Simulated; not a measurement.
# Pd3Cd2ZnCa3, HSE06: a self-consistent calculation at fixed positions

Program: an electronic-structure code (development build), plane waves with its own PAW datasets. The cell is a crystal's, with a point defect. It was generated, and needn't be a real material.

## Input

Lengths are in Å, energies in eV and positions fractional. Keys for the starting density, mixing and convergence are left out.

```yaml
crystal:
  lattice:
    - [7.379042, -0.076445, -0.045092]
    - [-3.755725, 6.336905, 0.200032]
    - [-0.023711, 0.107768, 3.735985]
  atoms:
    - { symbol: Pd, position: [0.339926, 0.685773, 0.037241] }
    - { symbol: Pd, position: [0.665983, 0.301263, 0.032187] }
    - { symbol: Cd, position: [0.262782, 0.004847, 0.020068] }
    - { symbol: Zn, position: [0.781915, 0.766941, 0.031954] }
    - { symbol: Cd, position: [0.953721, 0.226896, 0.080005] }
    - { symbol: Pd, position: [0.952365, 0.957519, 0.496653] }
    - { symbol: Ca, position: [0.586882, 0.018528, 0.463209] }
    - { symbol: Ca, position: [0.395545, 0.387371, 0.481683] }
    - { symbol: Ca, position: [0.026911, 0.60679, 0.441383] }
kpoints:
  mp_grid: { grid: [2, 2, 3], shift: [0, 0, 0] }
magnetization:
  spin_polarized: false
scf:
  occupations: { method: fermi_dirac, width: 0.0156 }
hamiltonian:
  pseudopotentials: { kind: paw }
  xc: hse06
basis:
  ecutwfc: 420
```

## Result

The hybrid ran on the mesh above. Its free energy and density were then corrected to a 3×3×5 mesh, by adding the change that a PBE run showed between the two meshes.

- Free energy: -46216.0907 eV per cell, -5135.1212 eV per atom (its zero depends on the PAW datasets)
- Valence electrons: 136
- k-points at the start of the run: 8
- Spin: not polarised

Electrons near each atom are the smooth valence density's integral over a sphere (radii in Å: Pd 1.40, Cd 1.40, Zn 1.40, Ca 1.40). The spheres may overlap, only waves up to 11 Å⁻¹ are summed, and the values aren't ionic charges.

| Atom | Electrons |
|---|---|
| Pd 1 | 17.45 |
| Pd 2 | 17.62 |
| Cd 3 | 19.01 |
| Zn 4 | 11.59 |
| Cd 5 | 19.09 |
| Pd 6 | 17.69 |
| Ca 7 | 8.84 |
| Ca 8 | 8.48 |
| Ca 9 | 8.63 |

Long-wave Fourier components of the smooth valence density, as its integral over the cell times exp(-iG·r), in electrons:

| h k l | d, Å | Re | Im |
|---|---|---|---|
| 1 -1 0 | 6.421 | -3.10 | -0.46 |
| 1 0 0 | 6.308 | 11.1 | 0.81 |
| 0 1 0 | 6.290 | 21.3 | -4.95 |
| 0 0 1 | 3.731 | 31.6 | -22.1 |
| 2 -1 0 | 3.689 | 12.8 | 15.8 |
| 1 -2 0 | 3.678 | 14.9 | -17.7 |
| 1 1 0 | 3.614 | 25.1 | -2.91 |
| 0 1 1 | 3.292 | -4.86 | -7.35 |
| 1 -1 -1 | 3.282 | -22.0 | -6.47 |
| 1 0 1 | 3.238 | -6.21 | -8.48 |
| 2 -2 0 | 3.211 | 0.46 | -2.93 |
| 1 0 -1 | 3.186 | -9.35 | 0.73 |
| 1 -1 1 | 3.173 | -11.9 | 3.14 |
| 2 0 0 | 3.154 | -1.61 | 19.1 |

This state isn't known to be the ground state.
